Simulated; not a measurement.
# LuK2B2O6, a composed functional: a self-consistent calculation at fixed positions

Program: an electronic-structure code (development build), plane waves with its own PAW datasets. The cell is a known structure type with other elements put in, at an estimated volume, with no exact symmetry. It was generated, and needn't be a real material.

## Input

Lengths are in Å, energies in eV and positions fractional. Keys for the starting density, mixing and convergence are left out.

```yaml
crystal:
  lattice:
    - [2.8953498, 4.84812785, -0.0280187]
    - [-2.66211331, 4.71346834, 0.06290486]
    - [-0.17824504, -3.16493578, 6.13314994]
  atoms:
    - { symbol: Lu, position: [0.980941, 0.015744, 0.974078] }
    - { symbol: K, position: [0.190083, 0.217221, 0.621064] }
    - { symbol: K, position: [0.803217, 0.794923, 0.384001] }
    - { symbol: B, position: [0.427245, 0.39484, 0.211764] }
    - { symbol: B, position: [0.572786, 0.556487, 0.769505] }
    - { symbol: O, position: [0.255751, 0.270049, 0.214656] }
    - { symbol: O, position: [0.723282, 0.239921, 0.205343] }
    - { symbol: O, position: [0.258841, 0.699725, 0.212545] }
    - { symbol: O, position: [0.341607, 0.73115, 0.768645] }
    - { symbol: O, position: [0.718506, 0.769065, 0.787398] }
    - { symbol: O, position: [0.740305, 0.266222, 0.760005] }
kpoints:
  mp_grid: { grid: [4, 4, 3], shift: [0.5, 0.0, 0.0] }
magnetization:
  spin_polarized: false
scf:
  occupations: { method: methfessel_paxton, width: 0.021 }
  lower_state_search: "off"
hamiltonian:
  pseudopotentials: { kind: paw }
  xc: { exchange: { pbe: 0.48, rpw86: 0.52 }, correlation: lyp }
basis:
  ecutwfc: 420
```

## Result

- Free energy: -21606.7415 eV per cell, -1964.2492 eV per atom (its zero depends on the PAW datasets)
- Energy extrapolated to zero smearing: -21606.7414 eV per cell
- Valence electrons: 85
- k-points at the start of the run: 24
- Spin: not polarised

Electrons near each atom are the smooth valence density's integral over a sphere (radii in Å: Lu 1.40, K 1.40, B 1.15, O 0.95). The spheres may overlap, only waves up to 11 Å⁻¹ are summed, and the values aren't ionic charges.

| Atom | Electrons |
|---|---|
| Lu 1 | 23.13 |
| K 2 | 7.83 |
| K 3 | 7.83 |
| B 4 | 4.48 |
| B 5 | 5.61 |
| O 6 | 5.74 |
| O 7 | 5.77 |
| O 8 | 5.72 |
| O 9 | 6.02 |
| O 10 | 5.63 |
| O 11 | 5.94 |

Long-wave Fourier components of the smooth valence density, as its integral over the cell times exp(-iG·r), in electrons:

| h k l | d, Å | Re | Im |
|---|---|---|---|
| 0 0 1 | 6.142 | 18.2 | 4.09 |
| 1 0 0 | 4.710 | 16.1 | 3.36 |
| 1 1 -1 | 4.614 | 15.6 | -2.68 |
| 0 1 0 | 4.590 | 18.0 | -2.89 |
| 1 0 -1 | 4.374 | 20.0 | 1.67 |
| 1 1 0 | 4.255 | 21.3 | 1.38 |
| 0 1 -1 | 4.134 | 19.7 | -6.10 |
| 0 1 1 | 3.344 | 12.0 | 1.80 |
| 1 0 1 | 3.317 | 8.95 | 2.40 |
| 1 1 -2 | 3.302 | 9.76 | -2.45 |
| 0 0 2 | 3.071 | -10.3 | 2.50 |
| 1 0 -2 | 2.982 | 36.5 | -3.33 |
| 1 1 1 | 2.930 | 34.7 | 3.74 |
| 0 1 -2 | 2.856 | 33.6 | -7.44 |

This state isn't known to be the ground state.
